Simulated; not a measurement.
# Ca2Ni2Ga4, r2SCAN: a self-consistent calculation at fixed positions

Program: an electronic-structure code (development build), plane waves with its own PAW datasets. The cell is strained, with displaced atoms. It was generated, and needn't be a real material.

## Input

Lengths are in Å, energies in eV and positions fractional. Keys for the starting density, mixing and convergence are left out.

```yaml
crystal:
  lattice:
    - [4.10484, -0.011452, -0.048477]
    - [2.067044, -5.033591, -0.110389]
    - [0.083138, -0.115697, -6.912049]
  atoms:
    - { symbol: Ca, position: [0.440241, 0.114739, 0.240029] }
    - { symbol: Ca, position: [0.56342, 0.878977, 0.745854] }
    - { symbol: Ni, position: [0.273268, 0.435252, 0.75445] }
    - { symbol: Ni, position: [0.709983, 0.564258, 0.255726] }
    - { symbol: Ga, position: [0.145746, 0.686896, 0.444821] }
    - { symbol: Ga, position: [0.842621, 0.32976, 0.936269] }
    - { symbol: Ga, position: [0.842752, 0.314405, 0.547907] }
    - { symbol: Ga, position: [0.177551, 0.681346, 0.048453] }
kpoints:
  mp_grid: { grid: [5, 4, 3], shift: [0.0, 0.0, 0.0] }
magnetization:
  spin_polarized: false
scf:
  occupations: { method: tetrahedron }
  lower_state_search: "off"
hamiltonian:
  pseudopotentials: { kind: paw }
  xc: r2scan
basis:
  ecutwfc: 500
```

## Result

- Free energy: -30499.0599 eV per cell, -3812.3825 eV per atom (its zero depends on the PAW datasets)
- Valence electrons: 108
- k-points at the start of the run: 31
- Spin: not polarised

Electrons near each atom are the smooth valence density's integral over a sphere (radii in Å: Ca 1.40, Ni 1.38, Ga 1.40). The spheres may overlap, only waves up to 11 Å⁻¹ are summed, and the values aren't ionic charges.

| Atom | Electrons |
|---|---|
| Ca 1 | 8.53 |
| Ca 2 | 8.51 |
| Ni 3 | 17.87 |
| Ni 4 | 17.85 |
| Ga 5 | 12.13 |
| Ga 6 | 12.18 |
| Ga 7 | 12.14 |
| Ga 8 | 12.14 |

Long-wave Fourier components of the smooth valence density, as its integral over the cell times exp(-iG·r), in electrons:

| h k l | d, Å | Re | Im |
|---|---|---|---|
| 0 0 1 | 6.908 | -0.06 | 0.58 |
| 0 1 0 | 5.026 | -37.2 | 0.57 |
| 0 1 1 | 4.131 | 14.6 | -0.75 |
| 0 1 -1 | 4.000 | -16.0 | 0.57 |
| 1 1 0 | 3.806 | 3.31 | -1.21 |
| 1 0 0 | 3.793 | 3.71 | -0.39 |
| 0 0 2 | 3.454 | -11.1 | 2.91 |
| 1 1 1 | 3.384 | -13.0 | -1.46 |
| 1 0 1 | 3.337 | 11.0 | -0.55 |
| 1 0 -1 | 3.312 | -14.6 | -4.35 |
| 1 1 -1 | 3.286 | 13.2 | 1.80 |
| 0 1 2 | 2.892 | 5.11 | -2.85 |
| 0 1 -2 | 2.803 | 5.09 | 4.02 |
| 1 1 2 | 2.603 | 29.2 | 0.69 |

This state isn't known to be the ground state.
